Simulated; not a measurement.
# Ce4Se3O4C, r2SCAN: a self-consistent calculation at fixed positions

Program: an electronic-structure code (development build), plane waves with its own PAW datasets. The cell is a crystal's, with a point defect. It was generated, and needn't be a real material.

## Input

Lengths are in Å, energies in eV and positions fractional. Keys for the starting density, mixing and convergence are left out.

```yaml
crystal:
  lattice:
    - [-8.842504, -0.008905, 0.017305]
    - [-0.004234, -4.214197, 0.010301]
    - [-0.011062, 2.090599, 6.745122]
  atoms:
    - { symbol: Ce, position: [0.000417, 0.984301, 0.005266] }
    - { symbol: Ce, position: [0.500429, 0.013878, 0.032809] }
    - { symbol: Ce, position: [0.76607, 0.697716, 0.367532] }
    - { symbol: Ce, position: [0.231373, 0.681905, 0.372115] }
    - { symbol: Se, position: [0.643872, 0.358958, 0.719126] }
    - { symbol: Se, position: [0.353036, 0.368549, 0.713204] }
    - { symbol: Se, position: [0.993572, 0.309619, 0.620625] }
    - { symbol: O, position: [0.753505, 0.095948, 0.17615] }
    - { symbol: O, position: [0.248726, 0.076061, 0.172167] }
    - { symbol: O, position: [0.005517, 0.580261, 0.16927] }
    - { symbol: O, position: [0.4976, 0.608521, 0.238381] }
    - { symbol: C, position: [0.521513, 0.105104, 0.449818] }
kpoints:
  mp_grid: { grid: [2, 5, 3], shift: [0.0, 0.5, 0.0] }
magnetization:
  spin_polarized: false
scf:
  occupations: { method: fermi_dirac, width: 0.0507 }
  lower_state_search: standard
hamiltonian:
  pseudopotentials: { kind: paw }
  xc: r2scan
basis:
  ecutwfc: 500
```

## Result

- Free energy: -45333.4417 eV per cell, -3777.7868 eV per atom (its zero depends on the PAW datasets)
- Energy extrapolated to zero smearing: -45333.3028 eV per cell
- Valence electrons: 124
- k-points at the start of the run: 16
- Spin: not polarised

Electrons near each atom are the smooth valence density's integral over a sphere (radii in Å: Ce 1.40, Se 1.40, O 0.95, C 1.06). The spheres may overlap, only waves up to 11 Å⁻¹ are summed, and the values aren't ionic charges.

| Atom | Electrons |
|---|---|
| Ce 1 | 9.22 |
| Ce 2 | 9.19 |
| Ce 3 | 9.17 |
| Ce 4 | 9.15 |
| Se 5 | 15.08 |
| Se 6 | 15.00 |
| Se 7 | 15.00 |
| O 8 | 5.66 |
| O 9 | 5.65 |
| O 10 | 5.70 |
| O 11 | 5.60 |
| C 12 | 3.32 |

Long-wave Fourier components of the smooth valence density, as its integral over the cell times exp(-iG·r), in electrons:

| h k l | d, Å | Re | Im |
|---|---|---|---|
| 1 0 0 | 8.842 | -4.70 | 0.66 |
| 0 0 1 | 6.750 | -6.08 | 0.46 |
| 1 0 1 | 5.376 | -2.32 | -5.76 |
| 1 0 -1 | 5.355 | -1.95 | 4.78 |
| 2 0 0 | 4.421 | 9.92 | -0.27 |
| 0 1 0 | 4.028 | -10.3 | -20.0 |
| 0 1 -1 | 4.017 | -13.2 | 23.2 |
| 2 0 1 | 3.705 | 7.40 | 7.79 |
| 2 0 -1 | 3.692 | 9.09 | -8.59 |
| 1 1 0 | 3.670 | 3.58 | 4.05 |
| 1 -1 0 | 3.662 | 0.81 | -1.81 |
| 1 1 -1 | 3.658 | 4.46 | -4.00 |
| 1 -1 1 | 3.656 | 4.64 | 1.42 |
| 0 0 2 | 3.375 | -21.9 | -24.3 |

This state isn't known to be the ground state.
